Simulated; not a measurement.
# Li6P2, a composed functional: a self-consistent calculation at fixed positions

Program: an electronic-structure code (development build), plane waves with its own PAW datasets. The cell matches entry 2212780 of the Crystallography Open Database, at 0.998 times its volume per atom.

## Input

Lengths are in Å, energies in eV and positions fractional. Keys for the starting density, mixing and convergence are left out.

```yaml
crystal:
  lattice:
    - [4.225942, 0.0, 0.0]
    - [-2.112971, 3.659779, 0.0]
    - [0.0, 0.0, 7.551851]
  atoms:
    - { symbol: Li, position: [0.0, 0.0, 0.25] }
    - { symbol: Li, position: [0.0, 0.0, 0.75] }
    - { symbol: Li, position: [0.3333, 0.6667, 0.5839] }
    - { symbol: Li, position: [0.6666, 0.3333, 0.0839] }
    - { symbol: Li, position: [0.3333, 0.6667, 0.9161] }
    - { symbol: Li, position: [0.6667, 0.3334, 0.4161] }
    - { symbol: P, position: [0.3333, 0.6667, 0.25] }
    - { symbol: P, position: [0.6666, 0.3333, 0.75] }
kpoints:
  mp_grid: { grid: [3, 3, 2], shift: [0, 0, 0] }
magnetization:
  spin_polarized: false
scf:
  occupations: { method: fermi_dirac, width: 0.0609 }
hamiltonian:
  pseudopotentials: { kind: paw }
  xc:
    exchange: hjs_pbesol
    correlation: pbesol
    exx: { coeff: 0.165, omega: 0.245 }
basis:
  ecutwfc: 420
```

## Result

The hybrid ran on the mesh above. Its free energy and density were then corrected to a 5×5×3 mesh, by adding the change that a PBEsol run showed between the two meshes.

- Free energy: -2713.0229 eV per cell, -339.1279 eV per atom (its zero depends on the PAW datasets)
- Valence electrons: 28
- k-points at the start of the run: 10
- Spin: not polarised

Electrons near each atom are the smooth valence density's integral over a sphere (radii in Å: Li 1.40, P 1.39). The spheres may overlap, only waves up to 11 Å⁻¹ are summed, and the values aren't ionic charges.

| Atom | Electrons |
|---|---|
| Li 1 | 2.97 |
| Li 2 | 2.97 |
| Li 3 | 2.79 |
| Li 4 | 2.79 |
| Li 5 | 2.79 |
| Li 6 | 2.79 |
| P 7 | 4.52 |
| P 8 | 4.52 |

Long-wave Fourier components of the smooth valence density, as its integral over the cell times exp(-iG·r), in electrons:

| h k l | d, Å | Re | Im |
|---|---|---|---|
| 0 0 2 | 3.776 | -5.78 | 0.00 |
| 0 1 0 | 3.660 | -2.72 | 0.00 |
| 1 0 0 | 3.660 | -2.72 | 0.00 |
| 1 -1 0 | 3.660 | -2.72 | 0.00 |
| 0 1 1 | 3.293 | 0.47 | 0.00 |
| 0 1 -1 | 3.293 | -0.47 | 0.00 |
| 1 0 1 | 3.293 | -0.47 | 0.00 |
| 1 0 -1 | 3.293 | 0.47 | 0.00 |
| 1 -1 1 | 3.293 | 0.47 | 0.00 |
| 1 -1 -1 | 3.293 | -0.47 | 0.00 |
| 0 1 2 | 2.628 | -3.99 | 0.00 |
| 0 1 -2 | 2.628 | -3.98 | 0.00 |
| 1 0 2 | 2.628 | -3.98 | 0.00 |
| 1 0 -2 | 2.628 | -3.98 | 0.00 |

This state isn't known to be the ground state.
